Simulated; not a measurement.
# LaO6Ba2Ru, ωPBEh: a self-consistent calculation at fixed positions

Program: an electronic-structure code (development build), plane waves with its own PAW datasets. The cell is strained, with displaced atoms. It was generated, and needn't be a real material.

## Input

Lengths are in Å, energies in eV and positions fractional. Keys for the starting density, mixing and convergence are left out.

```yaml
crystal:
  lattice:
    - [3.096624, 2.971455, 4.197043]
    - [3.140348, -3.032024, 4.226369]
    - [6.181045, -0.040282, 0.075202]
  atoms:
    - { symbol: La, position: [0.504073, 0.496555, 0.000175] }
    - { symbol: O, position: [0.20513, 0.78032, 0.287635] }
    - { symbol: O, position: [0.784783, 0.250926, 0.692727] }
    - { symbol: O, position: [0.801882, 0.241692, 0.225484] }
    - { symbol: O, position: [0.19635, 0.730243, 0.807413] }
    - { symbol: Ba, position: [0.757693, 0.699617, 0.296625] }
    - { symbol: Ba, position: [0.270002, 0.253176, 0.735467] }
    - { symbol: Ru, position: [0.002476, 0.993298, 0.51459] }
    - { symbol: O, position: [0.262599, 0.190013, 0.290206] }
    - { symbol: O, position: [0.748711, 0.803858, 0.725039] }
kpoints:
  mp_grid: { grid: [2, 2, 2], shift: [0, 0, 0] }
magnetization:
  spin_polarized: false
scf:
  occupations: { method: fermi_dirac }
hamiltonian:
  pseudopotentials: { kind: paw }
  xc: wpbeh
basis:
  ecutwfc: 420
```

## Result

The hybrid ran on the mesh above. Its free energy and density were then corrected to a 4×4×4 mesh, by adding the change that a PBE run showed between the two meshes.

- Free energy: -27440.2742 eV per cell, -2744.0274 eV per atom (its zero depends on the PAW datasets)
- Valence electrons: 83
- k-points at the start of the run: 8
- Spin: not polarised

Electrons near each atom are the smooth valence density's integral over a sphere (radii in Å: La 1.40, O 0.95, Ba 1.40, Ru 1.40). The spheres may overlap, only waves up to 11 Å⁻¹ are summed, and the values aren't ionic charges.

| Atom | Electrons |
|---|---|
| La 1 | 8.49 |
| O 2 | 5.70 |
| O 3 | 5.75 |
| O 4 | 5.67 |
| O 5 | 5.70 |
| Ba 6 | 7.36 |
| Ba 7 | 7.33 |
| Ru 8 | 15.90 |
| O 9 | 5.72 |
| O 10 | 5.75 |

Long-wave Fourier components of the smooth valence density, as the integral over the cell of the density times exp(-iG·r), in electrons:

| h k l | d, Å | Re | Im |
|---|---|---|---|
| 1 1 1 | 5.012 | -9.65 | 0.91 |
| 0 0 1 | 4.923 | -10.5 | 0.94 |
| 0 1 0 | 4.890 | 7.86 | 0.00 |
| 1 0 0 | 4.857 | 10.9 | 0.15 |
| 0 1 1 | 4.336 | -18.3 | 1.10 |
| 1 0 1 | 4.277 | -17.5 | -1.80 |
| 1 1 0 | 4.173 | 17.8 | 0.02 |
| 1 1 2 | 3.090 | 12.4 | -3.01 |
| 1 2 1 | 3.035 | -12.4 | -2.60 |
| 1 -1 0 | 3.002 | 11.1 | -3.16 |
| 2 1 1 | 2.999 | -11.9 | 0.57 |
| 1 0 -1 | 2.980 | -10.6 | -1.66 |
| 0 1 -1 | 2.975 | -12.0 | 0.71 |
| 1 2 2 | 2.639 | 2.13 | -1.00 |

This state isn't known to be the ground state.
